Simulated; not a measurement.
# GaAuLi2Se4Tb2Rb2, a composed functional: a self-consistent calculation at fixed positions

Program: an electronic-structure code (development build), plane waves with its own PAW datasets. The cell is a stack of two films. It was generated, and needn't be a real material.

## Input

Lengths are in Å, energies in eV and positions fractional. Keys for the starting density, mixing and convergence are left out.

```yaml
crystal:
  lattice:
    - [4.447691, 0.061512, 0.040738]
    - [2.277114, 3.766377, 0.040455]
    - [0.183795, 0.104639, 20.282517]
  atoms:
    - { symbol: Ga, position: [0.328528, 0.815303, 0.068159] }
    - { symbol: Au, position: [0.049901, 0.443315, 0.024778] }
    - { symbol: Li, position: [0.977809, 0.465257, 0.170703] }
    - { symbol: Li, position: [0.697194, 0.091792, 0.109972] }
    - { symbol: Se, position: [0.988188, 0.977964, 0.540344] }
    - { symbol: Se, position: [0.70544, 0.577874, 0.92166] }
    - { symbol: Se, position: [0.681654, 0.615637, 0.380292] }
    - { symbol: Se, position: [0.343954, 0.24507, 0.774755] }
    - { symbol: Tb, position: [0.360533, 0.288115, 0.452489] }
    - { symbol: Tb, position: [0.016831, 0.905575, 0.844521] }
    - { symbol: Rb, position: [0.028717, 0.937903, 0.247806] }
    - { symbol: Rb, position: [0.633881, 0.607463, 0.657023] }
kpoints:
  mp_grid: { grid: [5, 5, 1], shift: [0.0, 0.0, 0.5] }
magnetization:
  spin_polarized: false
scf:
  occupations: { method: fermi_dirac }
  lower_state_search: "off"
hamiltonian:
  pseudopotentials: { kind: paw }
  xc:
    exchange: { pbe: { weight: 1.0, kappa: 0.479, mu: 0.2105 } }
    correlation: pbesol
total_charge: 1
basis:
  ecutwfc: 420
```

## Result

- Free energy: -65573.8726 eV per cell, -5464.4894 eV per atom (its zero depends on the PAW datasets)
- Energy extrapolated to zero smearing: -65573.0049 eV per cell
- Valence electrons: 157
- k-points at the start of the run: 13
- Spin: not polarised

Electrons near each atom are the smooth valence density's integral over a sphere (radii in Å: Ga 1.40, Au 1.40, Li 1.40, Se 1.40, Tb 1.40, Rb 1.40). The spheres may overlap, only waves up to 11 Å⁻¹ are summed, and the values aren't ionic charges.

| Atom | Electrons |
|---|---|
| Ga 1 | 11.92 |
| Au 2 | 17.82 |
| Li 3 | 2.54 |
| Li 4 | 2.71 |
| Se 5 | 14.90 |
| Se 6 | 15.01 |
| Se 7 | 14.97 |
| Se 8 | 15.02 |
| Tb 9 | 16.68 |
| Tb 10 | 16.73 |
| Rb 11 | 7.47 |
| Rb 12 | 7.44 |

Long-wave Fourier components of the smooth valence density, as its integral over the cell times exp(-iG·r), in electrons:

| h k l | d, Å | Re | Im |
|---|---|---|---|
| 0 0 1 | 20.279 | 11.3 | 12.2 |
| 0 0 2 | 10.140 | 29.6 | 24.3 |
| 0 0 3 | 6.760 | -11.6 | -21.9 |
| 0 0 4 | 5.070 | 3.94 | -15.8 |
| 0 0 5 | 4.056 | 9.84 | -18.2 |
| 1 1 0 | 3.868 | -4.29 | -9.26 |
| 1 1 1 | 3.814 | -16.3 | -11.9 |
| 1 1 -1 | 3.785 | 1.54 | -15.9 |
| 1 0 0 | 3.774 | 12.9 | -5.81 |
| 0 1 0 | 3.734 | -7.95 | 6.02 |
| 1 0 1 | 3.717 | 17.4 | -1.76 |
| 1 0 -1 | 3.704 | 11.2 | -6.42 |
| 0 1 1 | 3.679 | -5.67 | 20.1 |
| 0 1 -1 | 3.666 | -17.5 | 5.35 |

This state isn't known to be the ground state.
